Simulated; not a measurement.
# ScO2Cu, r2SCANh: a self-consistent calculation at fixed positions

Program: an electronic-structure code (development build), plane waves with its own PAW datasets. The cell is strained, with displaced atoms. It was generated, and needn't be a real material.

## Input

Lengths are in Å, energies in eV and positions fractional. Keys for the starting density, mixing and convergence are left out.

```yaml
crystal:
  lattice:
    - [1.616547, 2.767154, 0.029325]
    - [-1.668816, 2.797331, -0.031135]
    - [-1.544287, 0.940648, 5.678371]
  atoms:
    - { symbol: Sc, position: [0.431324, 0.998064, 0.497286] }
    - { symbol: O, position: [0.144241, 0.785877, 0.333429] }
    - { symbol: O, position: [0.972296, 0.170779, 0.721626] }
    - { symbol: Cu, position: [0.956212, 0.905938, 0.043466], spin: 1.0 }
kpoints:
  mp_grid: { grid: [4, 4, 2], shift: [0, 0, 0] }
magnetization:
  spin_polarized: true
scf:
  occupations: { method: fermi_dirac }
hamiltonian:
  pseudopotentials: { kind: paw }
  xc: r2scanh
basis:
  ecutwfc: 500
```

## Result

The hybrid ran on the mesh above. Its free energy and density were then corrected to a 6×7×3 mesh, by adding the change that an r2SCAN run showed between the two meshes.

- Free energy: -9911.3563 eV per cell, -2477.8391 eV per atom (its zero depends on the PAW datasets)
- Valence electrons: 42
- k-points at the start of the run: 20
- Spin: collinear, with every site's spin moment under 0.01 μB

Electrons near each atom are the smooth valence density's integral over a sphere (radii in Å: Sc 1.40, O 0.95, Cu 1.40). The spheres may overlap, only waves up to 11 Å⁻¹ are summed, and the values aren't ionic charges.

| Atom | Electrons |
|---|---|
| Sc 1 | 10.27 |
| O 2 | 5.93 |
| O 3 | 5.72 |
| Cu 4 | 19.18 |

Long-wave Fourier components of the smooth valence density, as its integral over the cell times exp(-iG·r), in electrons:

| h k l | d, Å | Re | Im |
|---|---|---|---|
| 0 0 1 | 5.706 | 3.99 | -4.11 |
| 0 0 2 | 2.853 | 11.9 | -4.99 |
| 0 1 1 | 2.797 | 14.0 | 3.96 |
| 1 0 0 | 2.782 | 15.1 | -1.36 |
| 1 1 0 | 2.746 | 10.3 | 6.59 |
| 0 1 0 | 2.731 | 20.3 | 8.25 |
| 1 1 1 | 2.646 | 18.7 | 9.09 |
| 1 0 -1 | 2.641 | 18.3 | 9.10 |
| 1 0 1 | 2.381 | 12.5 | 5.24 |
| 0 1 2 | 2.338 | 11.4 | 2.11 |
| 1 1 -1 | 2.333 | 3.55 | 14.0 |
| 0 1 -1 | 2.226 | -3.43 | 7.35 |
| 1 1 2 | 2.159 | 1.89 | 5.45 |
| 1 0 -2 | 2.137 | -2.51 | 7.32 |

This state isn't known to be the ground state.
